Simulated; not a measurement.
# Ca2In4P4, a composed functional: a self-consistent calculation at fixed positions

Program: an electronic-structure code (development build), plane waves with its own PAW datasets. The cell matches entry 2017323 of the Crystallography Open Database, at 0.979 times its volume per atom.

## Input

Lengths are in Å, energies in eV and positions fractional. Keys for the starting density, mixing and convergence are left out.

```yaml
crystal:
  lattice:
    - [1.996661, 3.458315, 0.0]
    - [-1.996661, 3.458315, 0.0]
    - [0.0, 0.0, 17.283878]
  atoms:
    - { symbol: Ca, position: [0.0, 0.0, 0.5] }
    - { symbol: Ca, position: [0.0, 0.0, 0.0] }
    - { symbol: In, position: [0.6667, 0.6666, 0.32934] }
    - { symbol: In, position: [0.3334, 0.3333, 0.82934] }
    - { symbol: In, position: [0.6667, 0.6666, 0.17066] }
    - { symbol: In, position: [0.3333, 0.3333, 0.67066] }
    - { symbol: P, position: [0.3333, 0.3334, 0.39679] }
    - { symbol: P, position: [0.6666, 0.6667, 0.89679] }
    - { symbol: P, position: [0.3333, 0.3334, 0.10321] }
    - { symbol: P, position: [0.6667, 0.6667, 0.60321] }
kpoints:
  mp_grid: { grid: [3, 3, 1], shift: [0, 0, 0] }
magnetization:
  spin_polarized: false
scf:
  occupations: { method: fermi_dirac, width: 0.0746 }
hamiltonian:
  pseudopotentials: { kind: paw }
  xc:
    exchange: pbe
    correlation: pbe
    exx: { coeff: 0.336, omega: 0.286 }
basis:
  ecutwfc: 420
```

## Result

The hybrid ran on the mesh above. Its free energy and density were then corrected to a 5×5×1 mesh, by adding the change that a PBE run showed between the two meshes.

- Free energy: -29080.2057 eV per cell, -2908.0206 eV per atom (its zero depends on the PAW datasets)
- Valence electrons: 92
- k-points at the start of the run: 4
- Spin: not polarised

Electrons near each atom are the smooth valence density's integral over a sphere (radii in Å: Ca 1.40, In 1.40, P 1.39). The spheres may overlap, only waves up to 11 Å⁻¹ are summed, and the values aren't ionic charges.

| Atom | Electrons |
|---|---|
| Ca 1 | 8.44 |
| Ca 2 | 8.44 |
| In 3 | 11.53 |
| In 4 | 11.53 |
| In 5 | 11.53 |
| In 6 | 11.53 |
| P 7 | 4.64 |
| P 8 | 4.64 |
| P 9 | 4.64 |
| P 10 | 4.64 |

Long-wave Fourier components of the smooth valence density, as its integral over the cell times exp(-iG·r), in electrons:

| h k l | d, Å | Re | Im |
|---|---|---|---|
| 0 0 2 | 8.642 | -3.06 | 0.00 |
| 0 0 4 | 4.321 | -12.2 | 0.00 |
| 0 1 0 | 3.458 | -9.49 | 0.00 |
| 1 0 0 | 3.458 | -9.48 | 0.00 |
| 1 1 0 | 3.458 | -9.48 | 0.00 |
| 0 1 1 | 3.391 | 20.5 | 0.01 |
| 0 1 -1 | 3.391 | -20.5 | -0.01 |
| 1 0 1 | 3.391 | 20.5 | 0.00 |
| 1 0 -1 | 3.391 | -20.5 | 0.01 |
| 1 1 1 | 3.391 | -20.5 | 0.00 |
| 1 1 -1 | 3.391 | 20.5 | 0.01 |
| 0 1 2 | 3.211 | 19.4 | 0.00 |
| 0 1 -2 | 3.211 | 19.4 | 0.00 |
| 1 0 2 | 3.211 | 19.4 | -0.01 |

This state isn't known to be the ground state.
